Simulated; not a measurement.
# W2O4Li, r2SCAN: a self-consistent calculation at fixed positions

Program: an electronic-structure code (development build), plane waves with its own PAW datasets. The cell is a crystal's, with a point defect. It was generated, and needn't be a real material.

## Input

Lengths are in Å, energies in eV and positions fractional. Keys for the starting density, mixing and convergence are left out.

```yaml
crystal:
  lattice:
    - [5.388824, 0.018195, 0.135217]
    - [0.018195, 5.164204, 0.077202]
    - [0.077068, 0.044002, 2.954616]
  atoms:
    - { symbol: W, position: [0.001556, 0.98385, 0.018821] }
    - { symbol: W, position: [0.505358, 0.510758, 0.561059] }
    - { symbol: O, position: [0.264693, 0.329545, 0.038868] }
    - { symbol: O, position: [0.232037, 0.781923, 0.454392] }
    - { symbol: O, position: [0.703874, 0.675469, 0.042352] }
    - { symbol: O, position: [0.818813, 0.209833, 0.558101] }
    - { symbol: Li, position: [0.476783, 0.000396, 0.082132] }
kpoints:
  mp_grid: { grid: [4, 4, 6], shift: [0.5, 0.5, 0.0] }
magnetization:
  spin_polarized: false
scf:
  occupations: { method: fermi_dirac }
  lower_state_search: "off"
hamiltonian:
  pseudopotentials: { kind: paw }
  xc: r2scan
total_charge: -1
basis:
  ecutwfc: 500
```

## Result

- Free energy: -23261.0823 eV per cell, -3323.0118 eV per atom (its zero depends on the PAW datasets)
- Energy extrapolated to zero smearing: -23261.0143 eV per cell
- Valence electrons: 56
- k-points at the start of the run: 48
- Spin: not polarised

Electrons near each atom are the smooth valence density's integral over a sphere (radii in Å: W 1.40, O 0.95, Li 1.40). The spheres may overlap, only waves up to 11 Å⁻¹ are summed, and the values aren't ionic charges.

| Atom | Electrons |
|---|---|
| W 1 | 12.57 |
| W 2 | 12.83 |
| O 3 | 5.72 |
| O 4 | 5.78 |
| O 5 | 5.82 |
| O 6 | 5.72 |
| Li 7 | 3.43 |

Long-wave Fourier components of the smooth valence density, as its integral over the cell times exp(-iG·r), in electrons:

| h k l | d, Å | Re | Im |
|---|---|---|---|
| 1 0 0 | 5.383 | -1.48 | -0.80 |
| 0 1 0 | 5.162 | -0.31 | 1.93 |
| 1 1 0 | 3.737 | 17.9 | -2.34 |
| 1 -1 0 | 3.715 | 16.6 | 1.74 |
| 0 0 1 | 2.951 | 2.27 | -1.02 |
| 2 0 0 | 2.692 | 0.30 | 0.69 |
| 1 0 1 | 2.645 | 4.38 | -1.57 |
| 0 1 1 | 2.595 | 10.4 | -2.68 |
| 0 2 0 | 2.581 | 1.99 | 0.24 |
| 1 0 -1 | 2.534 | 9.01 | 1.00 |
| 0 1 -1 | 2.530 | 5.13 | 2.79 |
| 2 1 0 | 2.392 | 9.29 | 2.08 |
| 1 1 1 | 2.383 | -13.5 | 5.12 |
| 2 -1 0 | 2.381 | -2.79 | 1.78 |

This state isn't known to be the ground state.
